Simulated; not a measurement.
# Ce4Pd4Pb2, PBE: a self-consistent calculation at fixed positions

Program: an electronic-structure code (development build), plane waves with its own PAW datasets. The cell is disordered. It was generated, and needn't be a real material.

## Input

Lengths are in Å, energies in eV and positions fractional. Keys for the starting density, mixing and convergence are left out.

```yaml
crystal:
  lattice:
    - [5.691, 0.885962, 0.070287]
    - [0.025956, 6.351645, -0.200183]
    - [-0.188839, 0.525685, 6.937257]
  atoms:
    - { symbol: Ce, position: [0.721974, 0.261374, 0.479939] }
    - { symbol: Ce, position: [0.089993, 0.614699, 0.446194] }
    - { symbol: Ce, position: [0.23226, 0.814124, 0.018242] }
    - { symbol: Ce, position: [0.33743, 0.337385, 0.837565] }
    - { symbol: Pd, position: [0.510469, 0.878121, 0.394917] }
    - { symbol: Pd, position: [0.167801, 0.005463, 0.623372] }
    - { symbol: Pd, position: [0.710276, 0.757794, 0.727743] }
    - { symbol: Pd, position: [0.739952, 0.12238, 0.077333] }
    - { symbol: Pb, position: [0.178008, 0.20968, 0.237742] }
    - { symbol: Pb, position: [0.752111, 0.702479, 0.106484] }
kpoints:
  mp_grid: { grid: [3, 3, 3], shift: [0.5, 0.5, 0.0] }
magnetization:
  spin_polarized: false
scf:
  occupations: { method: fermi_dirac }
  lower_state_search: "off"
hamiltonian:
  pseudopotentials: { kind: paw }
  xc: pbe
basis:
  ecutwfc: 420
```

## Result

- Free energy: -78007.9943 eV per cell, -7800.7994 eV per atom (its zero depends on the PAW datasets)
- Energy extrapolated to zero smearing: -78007.5244 eV per cell
- Valence electrons: 148
- k-points at the start of the run: 14
- Spin: not polarised

Electrons near each atom are the smooth valence density's integral over a sphere (radii in Å: Ce 1.40, Pd 1.40, Pb 1.40). The spheres may overlap, only waves up to 11 Å⁻¹ are summed, and the values aren't ionic charges.

| Atom | Electrons |
|---|---|
| Ce 1 | 9.37 |
| Ce 2 | 9.47 |
| Ce 3 | 9.48 |
| Ce 4 | 9.41 |
| Pd 5 | 17.41 |
| Pd 6 | 17.32 |
| Pd 7 | 17.18 |
| Pd 8 | 17.23 |
| Pb 9 | 12.31 |
| Pb 10 | 12.34 |

Long-wave Fourier components of the smooth valence density, as its integral over the cell times exp(-iG·r), in electrons:

| h k l | d, Å | Re | Im |
|---|---|---|---|
| 0 0 1 | 6.953 | -6.05 | -7.01 |
| 0 1 0 | 6.269 | 30.9 | 13.0 |
| 1 0 0 | 5.688 | -5.32 | 7.16 |
| 0 1 1 | 4.764 | -14.7 | -8.32 |
| 1 1 0 | 4.588 | -18.1 | -11.4 |
| 0 1 -1 | 4.555 | 4.65 | -2.68 |
| 1 0 -1 | 4.424 | -2.85 | 11.4 |
| 1 0 1 | 4.381 | 4.16 | 13.4 |
| 1 -1 0 | 3.916 | 7.22 | 4.95 |
| 1 1 1 | 3.874 | 6.02 | 20.1 |
| 1 1 -1 | 3.786 | 5.74 | 14.6 |
| 0 0 2 | 3.476 | 4.58 | -15.7 |
| 1 -1 -1 | 3.465 | -5.39 | -16.5 |
| 1 -1 1 | 3.362 | 20.2 | 25.6 |

This state isn't known to be the ground state.
